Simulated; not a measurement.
# Mo6Te8, PBEsol: a self-consistent calculation at fixed positions

Program: an electronic-structure code (development build), plane waves with its own PAW datasets. The cell is a slab in vacuum. It was generated, and needn't be a real material.

## Input

Lengths are in Å, energies in eV and positions fractional. Keys for the starting density, mixing and convergence are left out.

```yaml
crystal:
  lattice:
    - [9.784078, 0.0, 0.0]
    - [-0.332691, -7.076381, 0.0]
    - [0.0, 0.0, 22.45791991]
  atoms:
    - { symbol: Mo, position: [0.265247, 0.250175, 0.47024283] }
    - { symbol: Mo, position: [0.415193, 0.958058, 0.46033858] }
    - { symbol: Mo, position: [0.35732, 0.075016, 0.56627487] }
    - { symbol: Mo, position: [0.232761, 0.74435, 0.5268048] }
    - { symbol: Mo, position: [0.075215, 0.04922, 0.54007096] }
    - { symbol: Mo, position: [0.149113, 0.908078, 0.43013258] }
    - { symbol: Te, position: [0.542016, 0.290327, 0.49730735] }
    - { symbol: Te, position: [0.961867, 0.710033, 0.49564493] }
    - { symbol: Te, position: [0.307158, 0.616449, 0.41664089] }
    - { symbol: Te, position: [0.678852, 0.869692, 0.41353775] }
    - { symbol: Te, position: [0.994965, 0.243702, 0.44032881] }
    - { symbol: Te, position: [0.189968, 0.3777, 0.58442991] }
    - { symbol: Te, position: [0.827768, 0.121596, 0.58646225] }
    - { symbol: Te, position: [0.503181, 0.755072, 0.55643707] }
kpoints:
  mp_grid: { grid: [2, 3, 1], shift: [0.0, 0.0, 0.0] }
magnetization:
  spin_polarized: false
scf:
  occupations: { method: fermi_dirac }
hamiltonian:
  pseudopotentials: { kind: paw }
  xc: pbesol
basis:
  ecutwfc: 420
efield:
  axis: 3
  dipole_correction: true
```

## Result

- Free energy: -84591.5442 eV per cell, -6042.2532 eV per atom (its zero depends on the PAW datasets)
- Energy extrapolated to zero smearing: -84591.2978 eV per cell
- Valence electrons: 212
- k-points at the start of the run: 4
- Spin: not polarised

Electrons near each atom are the smooth valence density's integral over a sphere (radii in Å: Mo 1.40, Te 1.40). The spheres may overlap, only waves up to 11 Å⁻¹ are summed, and the values aren't ionic charges.

| Atom | Electrons |
|---|---|
| Mo 1 | 12.76 |
| Mo 2 | 12.83 |
| Mo 3 | 12.72 |
| Mo 4 | 12.78 |
| Mo 5 | 12.71 |
| Mo 6 | 12.75 |
| Te 7 | 14.11 |
| Te 8 | 14.13 |
| Te 9 | 14.23 |
| Te 10 | 13.93 |
| Te 11 | 14.10 |
| Te 12 | 14.18 |
| Te 13 | 13.98 |
| Te 14 | 14.14 |

Long-wave Fourier components of the smooth valence density, as its integral over the cell times exp(-iG·r), in electrons:

| h k l | d, Å | Re | Im |
|---|---|---|---|
| 0 0 1 | 22.458 | -195 | -1.41 |
| 0 0 2 | 11.229 | 149 | 2.52 |
| 1 0 0 | 9.773 | 1.02 | -52.4 |
| 1 0 1 | 8.961 | -1.03 | 50.5 |
| 1 0 -1 | 8.961 | -0.40 | 48.0 |
| 0 0 3 | 7.486 | -87.4 | -3.12 |
| 1 0 2 | 7.372 | 0.48 | -41.8 |
| 1 0 -2 | 7.372 | -0.64 | -39.5 |
| 0 1 0 | 7.076 | 37.8 | 0.75 |
| 0 1 1 | 6.749 | -22.1 | -0.27 |
| 0 1 -1 | 6.749 | -47.3 | -1.23 |
| 0 1 2 | 5.987 | 6.72 | -0.17 |
| 0 1 -2 | 5.987 | 45.5 | 1.68 |
| 1 0 3 | 5.943 | 0.38 | 27.3 |

This state isn't known to be the ground state.
